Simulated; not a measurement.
# ScH2, r2SCAN: a self-consistent calculation at fixed positions

Program: an electronic-structure code (development build), plane waves with its own PAW datasets. The cell is strained, with displaced atoms. It was generated, and needn't be a real material.

## Input

Lengths are in Å, energies in eV and positions fractional. Keys for the starting density, mixing and convergence are left out.

```yaml
crystal:
  lattice:
    - [0.001901, 2.513804, 2.413924]
    - [2.378791, 0.019644, 2.396181]
    - [2.39392, 2.511192, 0.004514]
  atoms:
    - { symbol: Sc, position: [0.050582, 0.944095, 0.980748] }
    - { symbol: H, position: [0.302513, 0.304045, 0.229334] }
    - { symbol: H, position: [0.789853, 0.748783, 0.693351] }
kpoints:
  mp_grid: { grid: [6, 6, 6], shift: [0.0, 0.0, 0.0] }
magnetization:
  spin_polarized: false
scf:
  occupations: { method: fermi_dirac, width: 0.0245 }
  lower_state_search: "off"
hamiltonian:
  pseudopotentials: { kind: paw }
  xc: r2scan
basis:
  ecutwfc: 500
```

## Result

- Free energy: -2174.3899 eV per cell, -724.7966 eV per atom (its zero depends on the PAW datasets)
- Energy extrapolated to zero smearing: -2174.3893 eV per cell
- Valence electrons: 13
- k-points at the start of the run: 112
- Spin: not polarised

Electrons near each atom are the smooth valence density's integral over a sphere (radii in Å: Sc 1.40, H 0.66). The spheres may overlap, only waves up to 11 Å⁻¹ are summed, and the values aren't ionic charges.

| Atom | Electrons |
|---|---|
| Sc 1 | 9.60 |
| H 2 | 0.72 |
| H 3 | 0.71 |

Long-wave Fourier components of the smooth valence density, as its integral over the cell times exp(-iG·r), in electrons:

| h k l | d, Å | Re | Im |
|---|---|---|---|
| 1 1 1 | 2.814 | 6.31 | 0.82 |
| 1 0 0 | 2.812 | 5.56 | -1.84 |
| 0 0 1 | 2.808 | 5.70 | 0.67 |
| 0 1 0 | 2.784 | 5.24 | 2.04 |
| 1 0 1 | 2.503 | 3.94 | -1.00 |
| 1 1 0 | 2.403 | 4.03 | 0.73 |
| 0 1 1 | 2.385 | 3.34 | 2.24 |
| 2 1 1 | 1.741 | 3.92 | -0.89 |
| 1 1 2 | 1.733 | 3.87 | 0.92 |
| 0 1 -1 | 1.725 | 3.85 | 0.41 |
| 1 -1 0 | 1.721 | 3.29 | -2.07 |
| 1 0 -1 | 1.698 | 3.49 | -1.72 |
| 1 2 1 | 1.688 | 3.33 | 1.25 |
| 2 1 2 | 1.502 | 2.18 | -0.05 |

This state isn't known to be the ground state.
